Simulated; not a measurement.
# Mg2F2Cl2H2, a composed functional: a self-consistent calculation at fixed positions

Program: an electronic-structure code (development build), plane waves with its own PAW datasets. The cell is a known structure type with other elements put in, at an estimated volume. It was generated, and needn't be a real material.

## Input

Lengths are in Å, energies in eV and positions fractional. Keys for the starting density, mixing and convergence are left out.

```yaml
crystal:
  lattice:
    - [3.589339, 0.0, 0.0]
    - [-1.794669, 3.108459, 0.0]
    - [0.0, 0.0, 10.019846]
  atoms:
    - { symbol: Mg, position: [0.3333, 0.6667, 0.00791] }
    - { symbol: Mg, position: [0.6666, 0.3333, 0.50791] }
    - { symbol: F, position: [0.0, 0.0, 0.0892] }
    - { symbol: F, position: [0.0, 0.0, 0.5892] }
    - { symbol: Cl, position: [0.3333, 0.6667, 0.3433] }
    - { symbol: Cl, position: [0.6666, 0.3333, 0.8433] }
    - { symbol: H, position: [0.0, 0.0, 0.18] }
    - { symbol: H, position: [0.0, 0.0, 0.68] }
kpoints:
  mp_grid: { grid: [4, 4, 1], shift: [0, 0, 0] }
magnetization:
  spin_polarized: false
scf:
  occupations: { method: methfessel_paxton, width: 0.0996 }
hamiltonian:
  pseudopotentials: { kind: paw }
  xc: { preset: r2scan0, exx: 0.077 }
basis:
  ecutwfc: 500
```

## Result

The hybrid ran on the mesh above. Its free energy and density were then corrected to a 6×6×2 mesh, by adding the change that an r2SCAN run showed between the two meshes.

- Free energy: -7672.9151 eV per cell, -959.1144 eV per atom (its zero depends on the PAW datasets)
- Valence electrons: 50
- k-points at the start of the run: 7
- Spin: not polarised

Electrons near each atom are the smooth valence density's integral over a sphere (radii in Å: Mg 1.40, F 0.96, Cl 1.28, H 0.66). The spheres may overlap, only waves up to 11 Å⁻¹ are summed, and the values aren't ionic charges.

| Atom | Electrons |
|---|---|
| Mg 1 | 8.91 |
| Mg 2 | 8.91 |
| F 3 | 6.91 |
| F 4 | 6.91 |
| Cl 5 | 6.29 |
| Cl 6 | 6.29 |
| H 7 | 1.19 |
| H 8 | 1.19 |

Long-wave Fourier components of the smooth valence density, as its integral over the cell times exp(-iG·r), in electrons:

| h k l | d, Å | Re | Im |
|---|---|---|---|
| 0 0 2 | 5.010 | 17.1 | -4.21 |
| 0 1 0 | 3.108 | 0.92 | 0.00 |
| 1 0 0 | 3.108 | 0.95 | 0.00 |
| 1 -1 0 | 3.108 | 0.95 | 0.00 |
| 0 1 1 | 2.969 | 5.62 | 8.70 |
| 0 1 -1 | 2.969 | -5.62 | 8.70 |
| 1 0 1 | 2.969 | -5.60 | -8.72 |
| 1 0 -1 | 2.969 | 5.60 | -8.72 |
| 1 -1 1 | 2.969 | 5.60 | 8.72 |
| 1 -1 -1 | 2.969 | -5.60 | 8.72 |
| 0 1 2 | 2.641 | -1.68 | -11.6 |
| 0 1 -2 | 2.641 | -1.68 | 11.6 |
| 1 0 2 | 2.641 | -1.67 | -11.7 |
| 1 0 -2 | 2.641 | -1.67 | 11.6 |

This state isn't known to be the ground state.
